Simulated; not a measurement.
# DyCa15S16, r2SCAN: a self-consistent calculation at fixed positions

Program: an electronic-structure code (development build), plane waves with its own PAW datasets. The cell is a crystal's, with a point defect. It was generated, and needn't be a real material.

## Input

Lengths are in Å, energies in eV and positions fractional. Keys for the starting density, mixing and convergence are left out.

```yaml
crystal:
  lattice:
    - [-5.77423239, 5.77423239, 5.77423239]
    - [5.77423239, -5.77423239, 5.77423239]
    - [5.77423239, 5.77423239, -5.77423239]
  atoms:
    - { symbol: Dy, position: [0.0, 0.0, 0.0], spin: 4.0 }
    - { symbol: Ca, position: [0.0, 0.25, 0.75] }
    - { symbol: Ca, position: [0.0, 0.5, 0.5] }
    - { symbol: Ca, position: [0.0, 0.75, 0.25] }
    - { symbol: Ca, position: [0.25, 0.0, 0.75] }
    - { symbol: Ca, position: [0.25, 0.25, 0.5] }
    - { symbol: Ca, position: [0.25, 0.5, 0.25] }
    - { symbol: Ca, position: [0.25, 0.75, 0.0] }
    - { symbol: Ca, position: [0.5, 0.0, 0.5] }
    - { symbol: Ca, position: [0.5, 0.25, 0.25] }
    - { symbol: Ca, position: [0.5, 0.5, 0.0] }
    - { symbol: Ca, position: [0.5, 0.75, 0.75] }
    - { symbol: Ca, position: [0.75, 0.0, 0.25] }
    - { symbol: Ca, position: [0.75, 0.25, 0.0] }
    - { symbol: Ca, position: [0.75, 0.5, 0.75] }
    - { symbol: Ca, position: [0.75, 0.75, 0.5] }
    - { symbol: S, position: [0.5, 0.5, 0.5] }
    - { symbol: S, position: [0.5, 0.75, 0.25] }
    - { symbol: S, position: [0.5, 0.0, 0.0] }
    - { symbol: S, position: [0.5, 0.25, 0.75] }
    - { symbol: S, position: [0.75, 0.5, 0.25] }
    - { symbol: S, position: [0.742287665, 0.742287665, 0.0] }
    - { symbol: S, position: [0.742287665, 0.0, 0.742287665] }
    - { symbol: S, position: [0.75, 0.25, 0.5] }
    - { symbol: S, position: [0.0, 0.5, 0.0] }
    - { symbol: S, position: [0.0, 0.742287665, 0.742287665] }
    - { symbol: S, position: [0.0, 0.0, 0.5] }
    - { symbol: S, position: [0.0, 0.257712335, 0.257712335] }
    - { symbol: S, position: [0.25, 0.5, 0.75] }
    - { symbol: S, position: [0.25, 0.75, 0.5] }
    - { symbol: S, position: [0.257712335, 0.0, 0.257712335] }
    - { symbol: S, position: [0.257712335, 0.257712335, 0.0] }
kpoints:
  mp_grid: { grid: [3, 3, 3], shift: [0.0, 0.0, 0.0] }
magnetization:
  spin_polarized: true
scf:
  occupations: { method: fermi_dirac, width: 0.045 }
hamiltonian:
  pseudopotentials: { kind: paw }
  xc: r2scan
basis:
  ecutwfc: 500
```

## Result

- Free energy: -52514.4159 eV per cell, -1641.0755 eV per atom (its zero depends on the PAW datasets)
- Energy extrapolated to zero smearing: -52514.3964 eV per cell
- Valence electrons: 266
- k-points at the start of the run: 14 (the crystal's symmetry wasn't imposed)
- Spin: collinear

Electrons near each atom are the smooth valence density's integral over a sphere (radii in Å: Dy 1.40, Ca 1.40, S 1.32). The spheres may overlap, only waves up to 11 Å⁻¹ are summed, and the values aren't ionic charges. The spin moments are the program's own, from other spheres that don't overlap.

| Atom | Electrons | Spin moment, μB |
|---|---|---|
| Dy 1 | 17.76 | 4.30 |
| Ca 2 | 8.40 | 0.00 |
| Ca 3 | 8.42 | 0.00 |
| Ca 4 | 8.40 | 0.00 |
| Ca 5 | 8.40 | 0.00 |
| Ca 6 | 8.40 | 0.00 |
| Ca 7 | 8.40 | 0.00 |
| Ca 8 | 8.40 | 0.00 |
| Ca 9 | 8.42 | 0.00 |
| Ca 10 | 8.40 | 0.00 |
| Ca 11 | 8.42 | 0.00 |
| Ca 12 | 8.40 | 0.00 |
| Ca 13 | 8.40 | 0.00 |
| Ca 14 | 8.40 | 0.00 |
| Ca 15 | 8.40 | 0.00 |
| Ca 16 | 8.40 | 0.00 |
| S 17 | 5.40 | 0.00 |
| S 18 | 5.40 | 0.00 |
| S 19 | 5.40 | 0.00 |
| S 20 | 5.40 | 0.00 |
| S 21 | 5.40 | 0.00 |
| S 22 | 5.40 | -0.01 |
| S 23 | 5.40 | -0.01 |
| S 24 | 5.40 | 0.00 |
| S 25 | 5.40 | 0.00 |
| S 26 | 5.40 | -0.01 |
| S 27 | 5.40 | 0.00 |
| S 28 | 5.40 | -0.01 |
| S 29 | 5.40 | 0.00 |
| S 30 | 5.40 | 0.00 |
| S 31 | 5.40 | -0.01 |
| S 32 | 5.40 | -0.01 |

Long-wave Fourier components of the smooth valence density, as its integral over the cell times exp(-iG·r), in electrons:

| h k l | d, Å | Re | Im |
|---|---|---|---|
| 0 0 1 | 8.166 | 8.33 | 0.00 |
| 0 1 0 | 8.166 | 8.32 | 0.00 |
| 0 1 -1 | 8.166 | 8.32 | 0.00 |
| 1 0 0 | 8.166 | 8.33 | 0.00 |
| 1 0 -1 | 8.166 | 8.33 | 0.00 |
| 1 -1 0 | 8.166 | 8.32 | 0.00 |
| 1 1 -1 | 5.774 | 9.01 | 0.00 |
| 1 -1 1 | 5.774 | 9.01 | 0.00 |
| 1 -1 -1 | 5.774 | 9.01 | 0.00 |
| 0 1 1 | 4.715 | 7.76 | 0.00 |
| 0 1 -2 | 4.715 | 7.75 | 0.00 |
| 0 2 -1 | 4.715 | 7.75 | 0.00 |
| 1 0 1 | 4.715 | 7.76 | 0.00 |
| 1 0 -2 | 4.715 | 7.76 | 0.00 |

This state isn't known to be the ground state. An open f shell has many self-consistent states, and a run often ends in a higher one.
